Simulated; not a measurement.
# LiBa2IrO6, PBE: a self-consistent calculation at fixed positions

Program: an electronic-structure code (development build), plane waves with its own PAW datasets. The cell is a crystal's, with a point defect. It was generated, and needn't be a real material.

## Input

Lengths are in Å, energies in eV and positions fractional. Keys for the starting density, mixing and convergence are left out.

```yaml
crystal:
  lattice:
    - [-0.056431, 4.09375, 4.117211]
    - [4.169087, -0.10864, 4.169421]
    - [4.100804, 4.077676, -0.040357]
  atoms:
    - { symbol: Li, position: [0.502645, 0.490758, 0.501246] }
    - { symbol: Ba, position: [0.243046, 0.241882, 0.220079] }
    - { symbol: Ba, position: [0.764107, 0.726404, 0.738124] }
    - { symbol: Ir, position: [0.029827, 0.01649, 0.968792] }
    - { symbol: O, position: [0.722985, 0.234611, 0.247702] }
    - { symbol: O, position: [0.275923, 0.766119, 0.192566] }
    - { symbol: O, position: [0.220478, 0.788892, 0.783255] }
    - { symbol: O, position: [0.764763, 0.220875, 0.766063] }
    - { symbol: O, position: [0.269513, 0.205981, 0.742061] }
    - { symbol: O, position: [0.739459, 0.730923, 0.25732] }
kpoints:
  mp_grid: { grid: [4, 4, 4], shift: [0.0, 0.0, 0.0] }
magnetization:
  spin_polarized: false
scf:
  occupations: { method: fermi_dirac }
  lower_state_search: "off"
hamiltonian:
  pseudopotentials: { kind: paw }
  xc: pbe
total_charge: 2
basis:
  ecutwfc: 420
```

## Result

- Free energy: -27461.9833 eV per cell, -2746.1983 eV per atom (its zero depends on the PAW datasets)
- Energy extrapolated to zero smearing: -27461.8834 eV per cell
- Valence electrons: 74
- k-points at the start of the run: 36
- Spin: not polarised

Electrons near each atom are the smooth valence density's integral over a sphere (radii in Å: Li 1.40, Ba 1.40, Ir 1.40, O 0.95). The spheres may overlap, only waves up to 11 Å⁻¹ are summed, and the values aren't ionic charges.

| Atom | Electrons |
|---|---|
| Li 1 | 2.97 |
| Ba 2 | 7.27 |
| Ba 3 | 7.26 |
| Ir 4 | 16.82 |
| O 5 | 5.42 |
| O 6 | 5.50 |
| O 7 | 5.69 |
| O 8 | 5.50 |
| O 9 | 5.63 |
| O 10 | 5.37 |

Long-wave Fourier components of the smooth valence density, as its integral over the cell times exp(-iG·r), in electrons:

| h k l | d, Å | Re | Im |
|---|---|---|---|
| 0 1 0 | 4.886 | 14.4 | -1.45 |
| 1 0 0 | 4.805 | 10.1 | -2.16 |
| 0 0 1 | 4.781 | 14.3 | 2.67 |
| 1 1 1 | 4.719 | 13.5 | -1.38 |
| 1 1 0 | 4.163 | 13.0 | -5.86 |
| 0 1 1 | 4.162 | 14.1 | 4.21 |
| 1 0 1 | 4.138 | 14.0 | -0.59 |
| 1 -1 0 | 2.979 | 9.44 | -4.41 |
| 0 1 -1 | 2.968 | 9.53 | -3.71 |
| 1 2 1 | 2.947 | 10.0 | -1.59 |
| 1 0 -1 | 2.940 | 8.28 | -8.84 |
| 2 1 1 | 2.903 | 7.97 | -0.39 |
| 1 1 2 | 2.891 | 9.33 | 3.90 |
| 0 2 1 | 2.536 | 5.02 | 1.29 |

This state isn't known to be the ground state.
